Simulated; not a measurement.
# Sr2Ni2O4, B3LYP: a self-consistent calculation at fixed positions

Program: an electronic-structure code (development build), plane waves with its own PAW datasets. The cell is strained, with displaced atoms. It was generated, and needn't be a real material.

## Input

Lengths are in Å, energies in eV and positions fractional. Keys for the starting density, mixing and convergence are left out.

```yaml
crystal:
  lattice:
    - [3.556937, -0.013655, -0.005384]
    - [1.809665, -8.291039, -0.031112]
    - [0.005886, -0.013601, -3.828129]
  atoms:
    - { symbol: Sr, position: [0.331655, 0.324689, 0.764366] }
    - { symbol: Sr, position: [0.694526, 0.669234, 0.279906] }
    - { symbol: Ni, position: [0.075616, 0.878105, 0.697922] }
    - { symbol: Ni, position: [0.983382, 0.122732, 0.253891] }
    - { symbol: O, position: [0.923962, 0.107708, 0.770265] }
    - { symbol: O, position: [0.032619, 0.893139, 0.21072] }
    - { symbol: O, position: [0.156377, 0.661422, 0.745716] }
    - { symbol: O, position: [0.825967, 0.35243, 0.205416] }
kpoints:
  mp_grid: { grid: [3, 1, 3], shift: [0, 0, 0] }
magnetization:
  spin_polarized: false
scf:
  occupations: { method: fermi_dirac, width: 0.1344 }
hamiltonian:
  pseudopotentials: { kind: paw }
  xc: b3lyp
basis:
  ecutwfc: 420
```

## Result

The hybrid ran on the mesh above. Its free energy and density were then corrected to a 5×2×5 mesh, by adding the change that a BLYP run showed between the two meshes.

- Free energy: -21086.7181 eV per cell, -2635.8398 eV per atom (its zero depends on the PAW datasets)
- Valence electrons: 80
- k-points at the start of the run: 5
- Spin: not polarised

Electrons near each atom are the smooth valence density's integral over a sphere (radii in Å: Sr 1.40, Ni 1.38, O 0.95). The spheres may overlap, only waves up to 11 Å⁻¹ are summed, and the values aren't ionic charges.

| Atom | Electrons |
|---|---|
| Sr 1 | 8.13 |
| Sr 2 | 8.12 |
| Ni 3 | 18.43 |
| Ni 4 | 18.19 |
| O 5 | 5.76 |
| O 6 | 5.75 |
| O 7 | 5.74 |
| O 8 | 5.70 |

Long-wave Fourier components of the smooth valence density, as its integral over the cell times exp(-iG·r), in electrons:

| h k l | d, Å | Re | Im |
|---|---|---|---|
| 0 1 0 | 8.284 | 19.0 | 0.05 |
| 0 2 0 | 4.142 | -7.66 | 0.05 |
| 0 0 1 | 3.828 | -2.54 | -0.39 |
| 0 1 1 | 3.484 | -14.6 | -5.21 |
| 1 1 0 | 3.483 | 31.7 | -3.06 |
| 1 0 0 | 3.472 | 36.6 | -3.13 |
| 0 1 -1 | 3.466 | 9.32 | -5.13 |
| 1 2 0 | 3.001 | 13.3 | -1.10 |
| 1 -1 0 | 2.980 | 17.7 | -3.54 |
| 0 2 1 | 2.821 | -16.2 | -2.14 |
| 0 2 -1 | 2.802 | 16.4 | -0.17 |
| 0 3 0 | 2.761 | -4.39 | -0.44 |
| 1 1 1 | 2.582 | -23.9 | 1.36 |
| 1 0 1 | 2.574 | 15.8 | -0.32 |

This state isn't known to be the ground state.
